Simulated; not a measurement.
# La2Se3, a composed functional: a self-consistent calculation at fixed positions

Program: an electronic-structure code (development build), plane waves with its own PAW datasets. The cell is a known structure type with other elements put in, at an estimated volume. It was generated, and needn't be a real material.

## Input

Lengths are in Å, energies in eV and positions fractional. Keys for the starting density, mixing and convergence are left out.

```yaml
crystal:
  lattice:
    - [2.116212, 3.665383, 0.0]
    - [-2.116212, 3.665383, 0.0]
    - [-2.116212, 1.221791, 10.02196]
  atoms:
    - { symbol: La, position: [0.718, 0.564, 0.154] }
    - { symbol: Se, position: [0.818, 0.364, 0.454] }
    - { symbol: Se, position: [0.525, 0.95, 0.575] }
    - { symbol: La, position: [0.242, 0.516, 0.726] }
    - { symbol: Se, position: [0.0, 0.0, 0.0] }
kpoints:
  mp_grid: { grid: [3, 3, 1], shift: [0, 0, 0] }
magnetization:
  spin_polarized: false
scf:
  occupations: { method: fermi_dirac, width: 0.0503 }
hamiltonian:
  pseudopotentials: { kind: paw }
  xc:
    exchange: pbe
    correlation: pbe
    exx: { coeff: 0.271, omega: 0.137 }
basis:
  ecutwfc: 420
```

## Result

The hybrid ran on the mesh above. Its free energy and density were then corrected to a 5×5×2 mesh, by adding the change that a PBE run showed between the two meshes.

- Free energy: -28926.2607 eV per cell, -5785.2521 eV per atom (its zero depends on the PAW datasets)
- Valence electrons: 70
- k-points at the start of the run: 4
- Spin: not polarised

Electrons near each atom are the smooth valence density's integral over a sphere (radii in Å: La 1.40, Se 1.40). The spheres may overlap, only waves up to 11 Å⁻¹ are summed, and the values aren't ionic charges.

| Atom | Electrons |
|---|---|
| La 1 | 8.18 |
| Se 2 | 14.98 |
| Se 3 | 15.19 |
| La 4 | 8.19 |
| Se 5 | 15.16 |

Long-wave Fourier components of the smooth valence density, as its integral over the cell times exp(-iG·r), in electrons:

| h k l | d, Å | Re | Im |
|---|---|---|---|
| 0 0 1 | 10.022 | -9.12 | 4.19 |
| 0 0 2 | 5.011 | 24.0 | -12.4 |
| 1 0 0 | 3.638 | 4.48 | 13.0 |
| 0 1 1 | 3.638 | 4.48 | 13.0 |
| 1 1 0 | 3.638 | 4.48 | -13.0 |
| 1 0 -1 | 3.561 | 5.83 | -2.64 |
| 0 1 0 | 3.561 | 5.83 | -2.63 |
| 1 1 1 | 3.561 | 5.83 | 2.64 |
| 0 0 3 | 3.341 | 0.49 | -2.96 |
| 1 0 1 | 3.295 | 27.1 | -14.1 |
| 0 1 2 | 3.295 | 27.0 | -14.1 |
| 1 1 -1 | 3.295 | 27.1 | 14.1 |
| 1 0 -2 | 3.130 | 10.3 | -0.19 |
| 0 1 -1 | 3.130 | 10.3 | -0.18 |

This state isn't known to be the ground state.
